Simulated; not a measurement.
# In2O6La2, PBE: a self-consistent calculation at fixed positions

Program: an electronic-structure code (development build), plane waves with its own PAW datasets. The cell is disordered. It was generated, and needn't be a real material.

## Input

Lengths are in Å, energies in eV and positions fractional. Keys for the starting density, mixing and convergence are left out.

```yaml
crystal:
  lattice:
    - [5.118953, -0.207621, 0.845955]
    - [-1.220481, 5.733426, -0.117472]
    - [0.005231, -0.415245, 5.137596]
  atoms:
    - { symbol: In, position: [0.62062, 0.810351, 0.992088] }
    - { symbol: In, position: [0.145071, 0.756602, 0.310081] }
    - { symbol: O, position: [0.603738, 0.828121, 0.451177] }
    - { symbol: O, position: [0.940992, 0.332723, 0.391139] }
    - { symbol: O, position: [0.04455, 0.017488, 0.65609] }
    - { symbol: O, position: [0.352422, 0.945292, 0.641817] }
    - { symbol: O, position: [0.908838, 0.029573, 0.372528] }
    - { symbol: O, position: [0.065957, 0.899027, 0.945905] }
    - { symbol: La, position: [0.436494, 0.366393, 0.467172] }
    - { symbol: La, position: [0.880112, 0.381192, 0.906764] }
kpoints:
  mp_grid: { grid: [4, 3, 4], shift: [0.5, 0.5, 0.5] }
magnetization:
  spin_polarized: false
scf:
  occupations: { method: fermi_dirac }
  lower_state_search: "off"
hamiltonian:
  pseudopotentials: { kind: paw }
  xc: pbe
basis:
  ecutwfc: 420
```

## Result

- Free energy: -27086.2112 eV per cell, -2708.6211 eV per atom (its zero depends on the PAW datasets)
- Energy extrapolated to zero smearing: -27086.1053 eV per cell
- Valence electrons: 84
- k-points at the start of the run: 24
- Spin: not polarised

Electrons near each atom are the smooth valence density's integral over a sphere (radii in Å: In 1.40, O 0.95, La 1.40). The spheres may overlap, only waves up to 11 Å⁻¹ are summed, and the values aren't ionic charges.

| Atom | Electrons |
|---|---|
| In 1 | 11.56 |
| In 2 | 11.66 |
| O 3 | 5.52 |
| O 4 | 5.56 |
| O 5 | 5.57 |
| O 6 | 5.51 |
| O 7 | 5.51 |
| O 8 | 5.54 |
| La 9 | 8.25 |
| La 10 | 8.28 |

Long-wave Fourier components of the smooth valence density, as the integral over the cell of the density times exp(-iG·r), in electrons:

| h k l | d, Å | Re | Im |
|---|---|---|---|
| 0 1 0 | 5.670 | 13.7 | 13.3 |
| 0 0 1 | 5.073 | -8.67 | -5.08 |
| 1 0 0 | 4.976 | 9.43 | 1.22 |
| 1 -1 0 | 4.272 | -0.57 | 3.72 |
| 0 1 -1 | 3.900 | -7.44 | 3.24 |
| 1 0 1 | 3.847 | 0.01 | 5.73 |
| 0 1 1 | 3.672 | 3.08 | 12.4 |
| 1 -1 1 | 3.586 | 2.44 | 4.96 |
| 1 1 0 | 3.367 | 7.28 | -9.05 |
| 1 0 -1 | 3.316 | 0.16 | 11.6 |
| 1 -1 -1 | 3.022 | -3.92 | -3.41 |
| 1 1 1 | 2.892 | 2.96 | -6.88 |
| 0 2 0 | 2.835 | -4.43 | 24.0 |
| 1 -2 0 | 2.759 | 9.01 | 1.24 |

This state isn't known to be the ground state.
